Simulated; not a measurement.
# NaF11Zr2Pd, a composed functional: a self-consistent calculation at fixed positions

Program: an electronic-structure code (development build), plane waves with its own PAW datasets. The cell is strained, with displaced atoms. It was generated, and needn't be a real material.

## Input

Lengths are in Å, energies in eV and positions fractional. Keys for the starting density, mixing and convergence are left out.

```yaml
crystal:
  lattice:
    - [5.4805, -2.047559, 4.737338]
    - [-0.832907, 5.707347, 0.003883]
    - [-2.230631, -1.970741, 4.945683]
  atoms:
    - { symbol: Na, position: [0.0065, 0.99469, 0.008095] }
    - { symbol: F, position: [0.356881, 0.732329, 0.254564] }
    - { symbol: F, position: [0.643578, 0.25712, 0.733997] }
    - { symbol: F, position: [0.503692, 0.511321, 0.491788] }
    - { symbol: F, position: [0.696199, 0.200635, 0.216404] }
    - { symbol: F, position: [0.30611, 0.799929, 0.792357] }
    - { symbol: Zr, position: [0.234325, 0.499419, 0.522089] }
    - { symbol: Zr, position: [0.77416, 0.519849, 0.497811] }
    - { symbol: Pd, position: [0.494183, 0.994128, 0.009099] }
    - { symbol: F, position: [0.0145, 0.339566, 0.327123] }
    - { symbol: F, position: [0.013779, 0.662307, 0.663742] }
    - { symbol: F, position: [0.290899, 0.213274, 0.198247] }
    - { symbol: F, position: [0.699898, 0.786266, 0.790201] }
    - { symbol: F, position: [0.114135, 0.266064, 0.731795] }
    - { symbol: F, position: [0.882047, 0.737943, 0.27194] }
kpoints:
  mp_grid: { grid: [3, 4, 4], shift: [0.5, 0.0, 0.0] }
magnetization:
  spin_polarized: false
scf:
  occupations: { method: fermi_dirac, width: 0.0573 }
  lower_state_search: "off"
hamiltonian:
  pseudopotentials: { kind: paw }
  xc: { exchange: slater, correlation: pbe }
basis:
  ecutwfc: 420
```

## Result

- Free energy: -24955.6391 eV per cell, -1663.7093 eV per atom (its zero depends on the PAW datasets)
- Energy extrapolated to zero smearing: -24955.5811 eV per cell
- Valence electrons: 128
- k-points at the start of the run: 26
- Spin: not polarised

Electrons near each atom are the smooth valence density's integral over a sphere (radii in Å: Na 1.40, F 0.96, Zr 1.40, Pd 1.40). The spheres may overlap, only waves up to 11 Å⁻¹ are summed, and the values aren't ionic charges.

| Atom | Electrons |
|---|---|
| Na 1 | 8.38 |
| F 2 | 6.68 |
| F 3 | 6.66 |
| F 4 | 6.78 |
| F 5 | 6.67 |
| F 6 | 6.72 |
| Zr 7 | 10.94 |
| Zr 8 | 10.71 |
| Pd 9 | 17.20 |
| F 10 | 6.71 |
| F 11 | 6.75 |
| F 12 | 6.66 |
| F 13 | 6.69 |
| F 14 | 6.76 |
| F 15 | 6.76 |

Long-wave Fourier components of the smooth valence density, as its integral over the cell times exp(-iG·r), in electrons:

| h k l | d, Å | Re | Im |
|---|---|---|---|
| 1 0 0 | 6.711 | -5.54 | -1.99 |
| 0 0 1 | 5.324 | -3.28 | -0.72 |
| 0 1 0 | 5.269 | -3.23 | 2.28 |
| 1 -1 0 | 4.944 | -12.0 | 1.20 |
| 1 0 1 | 4.877 | -12.4 | -1.31 |
| 1 -1 1 | 4.545 | -8.80 | -1.67 |
| 0 1 -1 | 4.118 | 55.0 | 0.70 |
| 1 0 -1 | 3.703 | -9.59 | -1.91 |
| 1 1 0 | 3.638 | -10.1 | -0.86 |
| 2 -1 1 | 3.487 | 1.26 | -2.57 |
| 0 1 1 | 3.458 | 36.3 | -1.86 |
| 2 0 0 | 3.356 | 3.88 | -1.70 |
| 2 -1 0 | 3.330 | 38.8 | 0.13 |
| 2 0 1 | 3.276 | 36.6 | -0.16 |

This state isn't known to be the ground state.
